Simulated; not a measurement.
# Er2CoF6, a composed functional: a self-consistent calculation at fixed positions

Program: an electronic-structure code (development build), plane waves with its own PAW datasets. The cell is a known structure type with other elements put in, at an estimated volume. It was generated, and needn't be a real material.

## Input

Lengths are in Å, energies in eV and positions fractional. Keys for the starting density, mixing and convergence are left out.

```yaml
crystal:
  lattice:
    - [2.65032376, 4.59049468, 0.0]
    - [-2.65032376, 4.59049468, 0.0]
    - [0.0, 0.0, 4.30999988]
  atoms:
    - { symbol: Er, position: [0.33333, 0.33334, 0.69254] }
    - { symbol: Er, position: [0.66667, 0.66666, 0.30746] }
    - { symbol: Co, position: [0.0, 0.0, 0.0] }
    - { symbol: F, position: [0.15549, 0.1555, 0.22237] }
    - { symbol: F, position: [0.68901, 0.15549, 0.22237] }
    - { symbol: F, position: [0.1555, 0.68901, 0.22237] }
    - { symbol: F, position: [0.31099, 0.8445, 0.77763] }
    - { symbol: F, position: [0.8445, 0.84451, 0.77763] }
    - { symbol: F, position: [0.84451, 0.31099, 0.77763] }
kpoints:
  mp_grid: { grid: [4, 4, 4], shift: [0.0, 0.0, 0.5] }
magnetization:
  spin_polarized: false
scf:
  occupations: { method: fermi_dirac }
  lower_state_search: "off"
hamiltonian:
  pseudopotentials: { kind: paw }
  xc: { exchange: { pbe: 0.63, b88: 0.37 }, correlation: pbe }
basis:
  ecutwfc: 420
```

## Result

- Free energy: -34183.3344 eV per cell, -3798.1483 eV per atom (its zero depends on the PAW datasets)
- Energy extrapolated to zero smearing: -34182.7579 eV per cell
- Valence electrons: 103
- k-points at the start of the run: 10
- Spin: not polarised

Electrons near each atom are the smooth valence density's integral over a sphere (radii in Å: Er 1.40, Co 1.39, F 0.96). The spheres may overlap, only waves up to 11 Å⁻¹ are summed, and the values aren't ionic charges.

| Atom | Electrons |
|---|---|
| Er 1 | 19.99 |
| Er 2 | 19.99 |
| Co 3 | 20.63 |
| F 4 | 6.82 |
| F 5 | 6.82 |
| F 6 | 6.82 |
| F 7 | 6.82 |
| F 8 | 6.82 |
| F 9 | 6.82 |

Long-wave Fourier components of the smooth valence density, as its integral over the cell times exp(-iG·r), in electrons:

| h k l | d, Å | Re | Im |
|---|---|---|---|
| 0 1 0 | 4.590 | 6.16 | 0.00 |
| 1 0 0 | 4.590 | 6.16 | 0.00 |
| 1 1 0 | 4.590 | 6.16 | 0.00 |
| 0 0 1 | 4.310 | 8.38 | 0.00 |
| 0 1 1 | 3.142 | 36.0 | 0.00 |
| 0 1 -1 | 3.142 | 3.15 | 0.00 |
| 1 0 1 | 3.142 | 36.0 | 0.00 |
| 1 0 -1 | 3.142 | 3.15 | 0.00 |
| 1 1 1 | 3.142 | 3.15 | 0.00 |
| 1 1 -1 | 3.142 | 36.0 | 0.00 |
| 1 -1 0 | 2.650 | 29.1 | 0.00 |
| 1 2 0 | 2.650 | 29.1 | 0.00 |
| 2 1 0 | 2.650 | 29.1 | 0.00 |
| 0 2 0 | 2.295 | -14.7 | 0.00 |

This state isn't known to be the ground state.
